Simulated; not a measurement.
# La6S8, PBE: a self-consistent calculation at fixed positions

Program: an electronic-structure code (development build), plane waves with its own PAW datasets. The cell is a slab in vacuum. It was generated, and needn't be a real material.

## Input

Lengths are in Å, energies in eV and positions fractional. Keys for the starting density, mixing and convergence are left out.

```yaml
crystal:
  lattice:
    - [7.148274, 0.0, 0.0]
    - [-2.359478, -7.363104, 0.0]
    - [0.0, 0.0, 15.611925]
  atoms:
    - { symbol: La, position: [0.553893, 0.164036, 0.064737] }
    - { symbol: La, position: [0.050628, 0.131315, 0.168931] }
    - { symbol: La, position: [0.421563, 0.252083, 0.360872] }
    - { symbol: La, position: [0.425496, 0.749863, 0.265208] }
    - { symbol: La, position: [0.359103, 0.589189, 0.016531] }
    - { symbol: La, position: [0.868211, 0.579583, 0.21402] }
    - { symbol: S, position: [0.67209, 0.636665, 0.374682] }
    - { symbol: S, position: [0.107979, 0.415476, 0.313674] }
    - { symbol: S, position: [0.91884, 0.403494, 0.065081] }
    - { symbol: S, position: [0.72404, 0.843161, 0.109837] }
    - { symbol: S, position: [0.111192, 0.918568, 0.304561] }
    - { symbol: S, position: [0.42846, 0.402545, 0.176586] }
    - { symbol: S, position: [0.211679, 0.832186, 0.119867] }
    - { symbol: S, position: [0.672964, 0.157016, 0.255432] }
kpoints:
  mp_grid: { grid: [3, 3, 1], shift: [0.0, 0.0, 0.0] }
magnetization:
  spin_polarized: false
scf:
  occupations: { method: fermi_dirac }
  lower_state_search: "off"
hamiltonian:
  pseudopotentials: { kind: paw }
  xc: pbe
basis:
  ecutwfc: 420
```

## Result

- Free energy: -44740.7015 eV per cell, -3195.7644 eV per atom (its zero depends on the PAW datasets)
- Energy extrapolated to zero smearing: -44740.5799 eV per cell
- Valence electrons: 114
- k-points at the start of the run: 5
- Spin: not polarised

Electrons near each atom are the smooth valence density's integral over a sphere (radii in Å: La 1.40, S 1.32). The spheres may overlap, only waves up to 11 Å⁻¹ are summed, and the values aren't ionic charges.

| Atom | Electrons |
|---|---|
| La 1 | 8.19 |
| La 2 | 8.20 |
| La 3 | 8.17 |
| La 4 | 8.18 |
| La 5 | 8.14 |
| La 6 | 8.19 |
| S 7 | 5.28 |
| S 8 | 5.30 |
| S 9 | 5.39 |
| S 10 | 5.32 |
| S 11 | 5.33 |
| S 12 | 5.39 |
| S 13 | 5.36 |
| S 14 | 5.35 |

Long-wave Fourier components of the smooth valence density, as its integral over the cell times exp(-iG·r), in electrons:

| h k l | d, Å | Re | Im |
|---|---|---|---|
| 0 0 1 | 15.612 | 27.9 | -79.5 |
| 0 0 2 | 7.806 | -20.1 | -15.6 |
| 0 1 0 | 7.363 | -8.59 | -2.52 |
| 1 0 0 | 6.807 | -11.0 | -4.96 |
| 0 1 1 | 6.660 | -2.34 | 2.86 |
| 0 1 -1 | 6.660 | 0.53 | -2.71 |
| 1 0 1 | 6.240 | -2.98 | 2.60 |
| 1 0 -1 | 6.240 | 1.33 | -3.45 |
| 1 -1 0 | 5.992 | 0.28 | -1.90 |
| 1 -1 1 | 5.594 | -13.4 | 5.34 |
| 1 -1 -1 | 5.594 | -4.48 | 9.41 |
| 0 1 2 | 5.356 | -3.25 | -7.39 |
| 0 1 -2 | 5.356 | -2.88 | 3.26 |
| 0 0 3 | 5.204 | 10.4 | -5.81 |

This state isn't known to be the ground state.
